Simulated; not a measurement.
# SbKO6Li6, r2SCAN: a self-consistent calculation at fixed positions

Program: an electronic-structure code (development build), plane waves with its own PAW datasets. The cell is a known structure type with other elements put in, at an estimated volume. It was generated, and needn't be a real material.

## Input

Lengths are in Å, energies in eV and positions fractional. Keys for the starting density, mixing and convergence are left out.

```yaml
crystal:
  lattice:
    - [4.213536, 2.432686, 2.434529]
    - [-4.213536, 2.432686, 2.434529]
    - [0.0, -4.865372, 2.434529]
  atoms:
    - { symbol: Sb, position: [0.0, 0.0, 0.0] }
    - { symbol: K, position: [0.5, 0.5, 0.5] }
    - { symbol: O, position: [0.2781, 0.9103, 0.2781] }
    - { symbol: O, position: [0.2781, 0.2781, 0.9103] }
    - { symbol: O, position: [0.9103, 0.2781, 0.2781] }
    - { symbol: O, position: [0.7219, 0.0897, 0.7219] }
    - { symbol: O, position: [0.0897, 0.7219, 0.7219] }
    - { symbol: O, position: [0.7219, 0.7219, 0.0897] }
    - { symbol: Li, position: [0.6549, 0.3451, 0.0] }
    - { symbol: Li, position: [0.0, 0.6549, 0.3451] }
    - { symbol: Li, position: [0.3451, 0.0, 0.6549] }
    - { symbol: Li, position: [0.3451, 0.6549, 0.0] }
    - { symbol: Li, position: [0.0, 0.3451, 0.6549] }
    - { symbol: Li, position: [0.6549, 0.0, 0.3451] }
kpoints:
  mp_grid: { grid: [4, 4, 4], shift: [0.0, 0.0, 0.0] }
magnetization:
  spin_polarized: false
scf:
  occupations: { method: methfessel_paxton, width: 0.0595 }
  lower_state_search: "off"
hamiltonian:
  pseudopotentials: { kind: paw }
  xc: r2scan
basis:
  ecutwfc: 500
```

## Result

- Free energy: -12696.0345 eV per cell, -906.8596 eV per atom (its zero depends on the PAW datasets)
- Energy extrapolated to zero smearing: -12696.0345 eV per cell
- Valence electrons: 78
- k-points at the start of the run: 13
- Spin: not polarised

Electrons near each atom are the smooth valence density's integral over a sphere (radii in Å: Sb 1.40, K 1.40, O 0.95, Li 1.40). The spheres may overlap, only waves up to 11 Å⁻¹ are summed, and the values aren't ionic charges.

| Atom | Electrons |
|---|---|
| Sb 1 | 13.22 |
| K 2 | 7.84 |
| O 3 | 5.71 |
| O 4 | 5.71 |
| O 5 | 5.71 |
| O 6 | 5.71 |
| O 7 | 5.71 |
| O 8 | 5.71 |
| Li 9 | 3.77 |
| Li 10 | 3.77 |
| Li 11 | 3.77 |
| Li 12 | 3.77 |
| Li 13 | 3.77 |
| Li 14 | 3.77 |

Long-wave Fourier components of the smooth valence density, as its integral over the cell times exp(-iG·r), in electrons:

| h k l | d, Å | Re | Im |
|---|---|---|---|
| 0 0 1 | 5.162 | 9.82 | 0.00 |
| 0 1 0 | 5.162 | 9.82 | 0.00 |
| 1 0 0 | 5.162 | 9.82 | 0.00 |
| 0 1 -1 | 4.213 | 6.78 | 0.00 |
| 1 0 -1 | 4.213 | 6.78 | 0.00 |
| 1 -1 0 | 4.213 | 6.78 | 0.00 |
| 0 1 1 | 3.266 | 12.3 | 0.00 |
| 1 0 1 | 3.266 | 12.3 | 0.00 |
| 1 1 0 | 3.266 | 12.3 | 0.00 |
| 1 1 -1 | 3.264 | 15.3 | 0.00 |
| 1 -1 1 | 3.264 | 15.3 | 0.00 |
| 1 -1 -1 | 3.264 | 15.3 | 0.00 |
| 0 0 2 | 2.581 | 1.06 | 0.00 |
| 0 2 0 | 2.581 | 1.06 | 0.00 |

This state isn't known to be the ground state.
